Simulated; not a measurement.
# P4Ni4Y2, PBE: a self-consistent calculation at fixed positions

Program: an electronic-structure code (development build), plane waves with its own PAW datasets. The cell is a slab in vacuum. It was generated, and needn't be a real material.

## Input

Lengths are in Å, energies in eV and positions fractional. Keys for the starting density, mixing and convergence are left out.

```yaml
crystal:
  lattice:
    - [5.379294, 0.0, 0.0]
    - [-2.390097, 4.681081, 0.0]
    - [0.0, 0.0, 15.202379]
  atoms:
    - { symbol: P, position: [0.743043, 0.29487, 0.136354] }
    - { symbol: P, position: [0.236268, 0.760159, 0.314479] }
    - { symbol: P, position: [0.019239, 0.001003, 0.137361] }
    - { symbol: P, position: [0.473435, 0.493203, 0.322757] }
    - { symbol: Ni, position: [0.350166, 0.153123, 0.038852] }
    - { symbol: Ni, position: [0.863335, 0.625376, 0.219269] }
    - { symbol: Ni, position: [0.865631, 0.621638, 0.040984] }
    - { symbol: Ni, position: [0.301835, 0.144429, 0.23004] }
    - { symbol: "Y", position: [0.422484, 0.658367, 0.128396] }
    - { symbol: "Y", position: [0.834304, 0.127852, 0.309434] }
kpoints:
  mp_grid: { grid: [4, 4, 1], shift: [0.5, 0.0, 0.0] }
magnetization:
  spin_polarized: false
scf:
  occupations: { method: fermi_dirac }
  lower_state_search: "off"
hamiltonian:
  pseudopotentials: { kind: paw }
  xc: pbe
basis:
  ecutwfc: 420
```

## Result

- Free energy: -34082.3904 eV per cell, -3408.2390 eV per atom (its zero depends on the PAW datasets)
- Energy extrapolated to zero smearing: -34082.3043 eV per cell
- Valence electrons: 114
- k-points at the start of the run: 8
- Spin: not polarised

Electrons near each atom are the smooth valence density's integral over a sphere (radii in Å: P 1.39, Ni 1.38, Y 1.40). The spheres may overlap, only waves up to 11 Å⁻¹ are summed, and the values aren't ionic charges.

| Atom | Electrons |
|---|---|
| P 1 | 5.21 |
| P 2 | 4.69 |
| P 3 | 5.46 |
| P 4 | 4.70 |
| Ni 5 | 17.55 |
| Ni 6 | 18.44 |
| Ni 7 | 17.69 |
| Ni 8 | 18.46 |
| Y 9 | 8.89 |
| Y 10 | 8.87 |

Long-wave Fourier components of the smooth valence density, as its integral over the cell times exp(-iG·r), in electrons:

| h k l | d, Å | Re | Im |
|---|---|---|---|
| 0 0 1 | 15.202 | 45.8 | -77.4 |
| 0 0 2 | 7.601 | -16.8 | -32.2 |
| 0 0 3 | 5.067 | 10.7 | 2.96 |
| 1 0 0 | 4.791 | 3.62 | -2.04 |
| 0 1 0 | 4.681 | -3.53 | -2.27 |
| 1 0 1 | 4.569 | -1.21 | -5.74 |
| 1 0 -1 | 4.569 | 0.92 | 2.12 |
| 1 -1 0 | 4.534 | 14.5 | -46.4 |
| 0 1 1 | 4.474 | -6.56 | 2.63 |
| 0 1 -1 | 4.474 | -3.32 | 0.39 |
| 1 -1 1 | 4.345 | -17.2 | -42.0 |
| 1 -1 -1 | 4.345 | 33.0 | -22.4 |
| 1 0 2 | 4.053 | -6.51 | 0.32 |
| 1 0 -2 | 4.053 | -3.23 | -0.42 |

This state isn't known to be the ground state.
